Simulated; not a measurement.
# Ca8C12H4Li4, r2SCAN: a self-consistent calculation at fixed positions

Program: an electronic-structure code (development build), plane waves with its own PAW datasets. The cell is a crystal's, with a point defect. It was generated, and needn't be a real material.

## Input

Lengths are in Å, energies in eV and positions fractional. Keys for the starting density, mixing and convergence are left out.

```yaml
crystal:
  lattice:
    - [6.921361, -0.043859, 0.099279]
    - [-0.043859, 6.951046, 0.044171]
    - [0.109173, 0.048573, 7.413487]
  atoms:
    - { symbol: Ca, position: [0.197375, 0.685069, 0.243928] }
    - { symbol: Ca, position: [0.192111, 0.690897, 0.744078] }
    - { symbol: Ca, position: [0.324391, 0.162367, 0.260648] }
    - { symbol: Ca, position: [0.305206, 0.175091, 0.7422] }
    - { symbol: Ca, position: [0.82392, 0.316044, 0.254901] }
    - { symbol: Ca, position: [0.811608, 0.315019, 0.759346] }
    - { symbol: Ca, position: [0.67113, 0.846233, 0.24707] }
    - { symbol: Ca, position: [0.658088, 0.815939, 0.747348] }
    - { symbol: C, position: [0.639982, 0.124526, 0.998037] }
    - { symbol: C, position: [0.656528, 0.161344, 0.49235] }
    - { symbol: C, position: [0.866531, 0.643457, 0.005012] }
    - { symbol: C, position: [0.866164, 0.647009, 0.493658] }
    - { symbol: C, position: [0.348538, 0.867225, 0.016528] }
    - { symbol: C, position: [0.352808, 0.854345, 0.494059] }
    - { symbol: C, position: [0.116821, 0.379516, 0.022137] }
    - { symbol: H, position: [0.146032, 0.33993, 0.500972] }
    - { symbol: C, position: [0.991693, 0.482634, 0.995379] }
    - { symbol: C, position: [0.011753, 0.508204, 0.503878] }
    - { symbol: C, position: [0.492973, 0.993258, 0.994112] }
    - { symbol: C, position: [0.503597, 0.993422, 0.489898] }
    - { symbol: Li, position: [0.994592, 0.980273, 0.003031] }
    - { symbol: Li, position: [0.022817, 0.990916, 0.502319] }
    - { symbol: Li, position: [0.493152, 0.494448, 0.035587] }
    - { symbol: Li, position: [0.478625, 0.502117, 0.481847] }
    - { symbol: H, position: [0.003136, 0.998236, 0.258528] }
    - { symbol: H, position: [0.99883, 0.972172, 0.750252] }
    - { symbol: C, position: [0.477464, 0.499248, 0.228252] }
    - { symbol: H, position: [0.505276, 0.490803, 0.759699] }
kpoints:
  mp_grid: { grid: [3, 3, 3], shift: [0.0, 0.0, 0.5] }
magnetization:
  spin_polarized: false
scf:
  occupations: { method: gaussian, width: 0.0284 }
  lower_state_search: "off"
hamiltonian:
  pseudopotentials: { kind: paw }
  xc: r2scan
total_charge: -1
basis:
  ecutwfc: 500
```

## Result

- Free energy: -18466.2115 eV per cell, -659.5076 eV per atom (its zero depends on the PAW datasets)
- Energy extrapolated to zero smearing: -18466.2093 eV per cell
- Valence electrons: 145
- k-points at the start of the run: 14
- Spin: not polarised

Electrons near each atom are the smooth valence density's integral over a sphere (radii in Å: Ca 1.40, C 1.06, H 0.66, Li 1.40). The spheres may overlap, only waves up to 11 Å⁻¹ are summed, and the values aren't ionic charges.

| Atom | Electrons |
|---|---|
| Ca 1 | 8.76 |
| Ca 2 | 8.58 |
| Ca 3 | 8.62 |
| Ca 4 | 8.49 |
| Ca 5 | 8.62 |
| Ca 6 | 8.56 |
| Ca 7 | 8.62 |
| Ca 8 | 8.53 |
| C 9 | 4.10 |
| C 10 | 3.74 |
| C 11 | 3.93 |
| C 12 | 3.88 |
| C 13 | 4.20 |
| C 14 | 4.02 |
| C 15 | 4.56 |
| H 16 | 0.60 |
| C 17 | 5.00 |
| C 18 | 4.03 |
| C 19 | 4.70 |
| C 20 | 4.24 |
| Li 21 | 2.80 |
| Li 22 | 2.89 |
| Li 23 | 4.14 |
| Li 24 | 3.12 |
| H 25 | 0.68 |
| H 26 | 0.67 |
| C 27 | 3.75 |
| H 28 | 0.65 |

Long-wave Fourier components of the smooth valence density, as its integral over the cell times exp(-iG·r), in electrons:

| h k l | d, Å | Re | Im |
|---|---|---|---|
| 0 0 1 | 7.411 | 2.56 | -5.41 |
| 0 1 0 | 6.950 | 2.00 | 3.18 |
| 1 0 0 | 6.919 | -6.05 | -0.70 |
| 1 0 1 | 5.133 | 0.91 | 3.73 |
| 0 1 1 | 5.103 | -2.85 | 0.78 |
| 0 1 -1 | 5.037 | -1.79 | -2.92 |
| 1 0 -1 | 4.985 | 2.39 | -3.44 |
| 1 -1 0 | 4.935 | -23.3 | -0.36 |
| 1 1 0 | 4.872 | -13.5 | -1.89 |
| 1 -1 1 | 4.130 | 0.69 | 1.79 |
| 1 1 1 | 4.128 | -0.24 | -2.63 |
| 1 -1 -1 | 4.086 | -2.17 | 3.81 |
| 1 1 -1 | 4.016 | -3.90 | 1.91 |
| 0 0 2 | 3.705 | -17.5 | -1.49 |

This state isn't known to be the ground state.
